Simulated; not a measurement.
# LiRb2F6Sb, r2SCAN: a self-consistent calculation at fixed positions

Program: an electronic-structure code (development build), plane waves with its own PAW datasets. The cell is a slab in vacuum. It was generated, and needn't be a real material.

## Input

Lengths are in Å, energies in eV and positions fractional. Keys for the starting density, mixing and convergence are left out.

```yaml
crystal:
  lattice:
    - [8.118497, 0.0, 0.0]
    - [2.436882, 5.824311, 0.0]
    - [0.0, 0.0, 19.58295657]
  atoms:
    - { symbol: Li, position: [0.120764, 0.946711, 0.46015832] }
    - { symbol: Rb, position: [0.658423, 0.186789, 0.54356573] }
    - { symbol: Rb, position: [0.047523, 0.513319, 0.5659491] }
    - { symbol: F, position: [0.308371, 0.068952, 0.48499054] }
    - { symbol: F, position: [0.0982, 0.969455, 0.56420387] }
    - { symbol: F, position: [0.324796, 0.632459, 0.4862842] }
    - { symbol: F, position: [0.620101, 0.70219, 0.54735653] }
    - { symbol: F, position: [0.93547, 0.825616, 0.43491287] }
    - { symbol: F, position: [0.926981, 0.258569, 0.4340509] }
    - { symbol: Sb, position: [0.356617, 0.835869, 0.55854714] }
kpoints:
  mp_grid: { grid: [3, 3, 1], shift: [0.5, 0.0, 0.0] }
magnetization:
  spin_polarized: false
scf:
  occupations: { method: fermi_dirac }
  lower_state_search: "off"
hamiltonian:
  pseudopotentials: { kind: paw }
  xc: r2scan
efield:
  axis: 3
  dipole_correction: true
basis:
  ecutwfc: 500
```

## Result

- Free energy: -18123.0007 eV per cell, -1812.3001 eV per atom (its zero depends on the PAW datasets)
- Energy extrapolated to zero smearing: -18122.9246 eV per cell
- Valence electrons: 78
- k-points at the start of the run: 5
- Spin: not polarised

Electrons near each atom are the smooth valence density's integral over a sphere (radii in Å: Li 1.40, Rb 1.40, F 0.96, Sb 1.40). The spheres may overlap, only waves up to 11 Å⁻¹ are summed, and the values aren't ionic charges.

| Atom | Electrons |
|---|---|
| Li 1 | 3.25 |
| Rb 2 | 7.42 |
| Rb 3 | 7.43 |
| F 4 | 6.72 |
| F 5 | 6.79 |
| F 6 | 6.72 |
| F 7 | 6.74 |
| F 8 | 6.61 |
| F 9 | 6.60 |
| Sb 10 | 13.48 |

Long-wave Fourier components of the smooth valence density, as its integral over the cell times exp(-iG·r), in electrons:

| h k l | d, Å | Re | Im |
|---|---|---|---|
| 0 0 1 | 19.583 | -72.8 | 7.96 |
| 0 0 2 | 9.791 | 58.6 | -14.0 |
| 1 0 0 | 7.489 | 4.58 | -13.8 |
| 1 0 1 | 6.995 | 0.65 | 7.66 |
| 1 0 -1 | 6.995 | -7.39 | 18.8 |
| 0 0 3 | 6.528 | -38.8 | 16.9 |
| 1 0 2 | 5.949 | -6.66 | -1.68 |
| 1 0 -2 | 5.949 | 6.78 | -22.1 |
| 0 1 0 | 5.824 | 13.2 | 14.7 |
| 1 1 0 | 5.811 | 11.9 | -15.4 |
| 0 1 1 | 5.583 | -17.2 | -13.2 |
| 0 1 -1 | 5.583 | -7.71 | -14.2 |
| 1 1 1 | 5.571 | -7.08 | 14.2 |
| 1 1 -1 | 5.571 | -15.4 | 14.7 |

This state isn't known to be the ground state.
